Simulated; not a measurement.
# Ba3In2O6, r2SCAN: a self-consistent calculation at fixed positions

Program: an electronic-structure code (development build), plane waves with its own PAW datasets. The cell is a known structure type with other elements put in, at an estimated volume, with no exact symmetry. It was generated, and needn't be a real material.

## Input

Lengths are in Å, energies in eV and positions fractional. Keys for the starting density, mixing and convergence are left out.

```yaml
crystal:
  lattice:
    - [0.0013697, 4.15220914, -0.01357066]
    - [4.1412111, 0.0013697, -0.00683368]
    - [2.08900321, 2.11196537, -10.75251698]
  atoms:
    - { symbol: Ba, position: [0.488522, 0.494541, 0.004751] }
    - { symbol: Ba, position: [0.262032, 0.28534, 0.356409] }
    - { symbol: Ba, position: [0.636905, 0.690244, 0.636642] }
    - { symbol: In, position: [0.08056, 0.121049, 0.80854] }
    - { symbol: In, position: [0.922645, 0.893274, 0.197361] }
    - { symbol: O, position: [0.624758, 0.027353, 0.810571] }
    - { symbol: O, position: [0.039101, 0.543047, 0.836269] }
    - { symbol: O, position: [0.488425, 0.855839, 0.173364] }
    - { symbol: O, position: [0.929934, 0.389275, 0.17061] }
    - { symbol: O, position: [0.226857, 0.21204, 0.599788] }
    - { symbol: O, position: [0.857774, 0.822159, 0.4033] }
kpoints:
  mp_grid: { grid: [5, 5, 2], shift: [0.5, 0.0, 0.5] }
magnetization:
  spin_polarized: false
scf:
  occupations: { method: fermi_dirac }
  lower_state_search: "off"
hamiltonian:
  pseudopotentials: { kind: paw }
  xc: r2scan
basis:
  ecutwfc: 500
```

## Result

- Free energy: -32536.5319 eV per cell, -2957.8665 eV per atom (its zero depends on the PAW datasets)
- Energy extrapolated to zero smearing: -32536.5289 eV per cell
- Valence electrons: 92
- k-points at the start of the run: 25
- Spin: not polarised

Electrons near each atom are the smooth valence density's integral over a sphere (radii in Å: Ba 1.40, In 1.40, O 0.95). The spheres may overlap, only waves up to 11 Å⁻¹ are summed, and the values aren't ionic charges.

| Atom | Electrons |
|---|---|
| Ba 1 | 7.44 |
| Ba 2 | 7.45 |
| Ba 3 | 7.41 |
| In 4 | 12.11 |
| In 5 | 11.97 |
| O 6 | 5.74 |
| O 7 | 5.78 |
| O 8 | 5.77 |
| O 9 | 5.75 |
| O 10 | 5.60 |
| O 11 | 5.64 |

Long-wave Fourier components of the smooth valence density, as its integral over the cell times exp(-iG·r), in electrons:

| h k l | d, Å | Re | Im |
|---|---|---|---|
| 0 0 1 | 10.742 | 6.95 | -0.41 |
| 0 0 2 | 5.371 | -21.2 | -0.51 |
| 1 0 1 | 4.082 | 6.11 | 0.15 |
| 1 0 0 | 4.072 | 11.9 | 1.35 |
| 0 1 1 | 4.069 | 6.88 | -0.11 |
| 0 1 0 | 4.064 | 8.23 | -0.21 |
| 1 0 2 | 3.602 | -8.84 | 4.78 |
| 0 1 2 | 3.590 | -7.22 | 1.74 |
| 1 0 -1 | 3.582 | -5.40 | 4.54 |
| 0 0 3 | 3.581 | -19.2 | 0.12 |
| 0 1 -1 | 3.580 | -12.0 | 0.70 |
| 1 0 3 | 2.996 | -14.4 | -5.63 |
| 0 1 3 | 2.987 | -13.4 | -3.44 |
| 0 1 -2 | 2.977 | -16.1 | -1.54 |

This state isn't known to be the ground state.
